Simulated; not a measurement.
# LuBr6, r2SCAN: a self-consistent calculation at fixed positions

Program: an electronic-structure code (development build), plane waves with its own PAW datasets. The cell is a crystal's, with a point defect. It was generated, and needn't be a real material.

## Input

Lengths are in Å, energies in eV and positions fractional. Keys for the starting density, mixing and convergence are left out.

```yaml
crystal:
  lattice:
    - [3.455593, 5.972634, 0.041714]
    - [3.464309, -5.977682, -0.001387]
    - [2.252383, -0.023337, -5.974398]
  atoms:
    - { symbol: Lu, position: [0.166437, 0.836196, 0.993339] }
    - { symbol: Br, position: [0.21477, 0.209946, 0.759856] }
    - { symbol: Br, position: [0.776412, 0.777142, 0.237941] }
    - { symbol: Br, position: [0.422312, 0.057683, 0.23796] }
    - { symbol: Br, position: [0.93403, 0.586944, 0.748142] }
    - { symbol: Br, position: [0.572152, 0.937496, 0.748801] }
    - { symbol: Br, position: [0.060828, 0.419941, 0.245416] }
kpoints:
  mp_grid: { grid: [3, 3, 3], shift: [0.5, 0.5, 0.0] }
magnetization:
  spin_polarized: false
scf:
  occupations: { method: methfessel_paxton, width: 0.0155 }
  lower_state_search: "off"
hamiltonian:
  pseudopotentials: { kind: paw }
  xc: r2scan
basis:
  ecutwfc: 500
```

## Result

- Free energy: -31506.0601 eV per cell, -4500.8657 eV per atom (its zero depends on the PAW datasets)
- Energy extrapolated to zero smearing: -31506.0597 eV per cell
- Valence electrons: 67
- k-points at the start of the run: 14
- Spin: not polarised

Electrons near each atom are the smooth valence density's integral over a sphere (radii in Å: Lu 1.40, Br 1.40). The spheres may overlap, only waves up to 11 Å⁻¹ are summed, and the values aren't ionic charges.

| Atom | Electrons |
|---|---|
| Lu 1 | 22.99 |
| Br 2 | 5.99 |
| Br 3 | 5.95 |
| Br 4 | 5.95 |
| Br 5 | 5.95 |
| Br 6 | 5.96 |
| Br 7 | 5.94 |

Long-wave Fourier components of the smooth valence density, as its integral over the cell times exp(-iG·r), in electrons:

| h k l | d, Å | Re | Im |
|---|---|---|---|
| 0 0 1 | 5.987 | 23.4 | 0.95 |
| 1 -1 0 | 5.975 | -13.6 | -19.8 |
| 1 0 0 | 5.705 | 13.4 | -18.9 |
| 0 1 0 | 5.700 | 14.2 | 19.2 |
| 0 1 1 | 4.963 | 11.5 | 18.8 |
| 1 0 1 | 4.942 | 12.6 | -17.9 |
| 1 -1 -1 | 4.245 | -10.6 | -17.6 |
| 1 -1 1 | 4.214 | -7.96 | -17.8 |
| 1 0 -1 | 3.620 | 7.61 | -16.9 |
| 0 1 -1 | 3.610 | 9.84 | 15.2 |
| 2 -1 0 | 3.397 | -17.0 | -0.44 |
| 1 -2 0 | 3.393 | -18.2 | -0.70 |
| 1 1 1 | 3.388 | 18.7 | 0.53 |
| 1 1 0 | 3.245 | -0.73 | -0.89 |

This state isn't known to be the ground state.
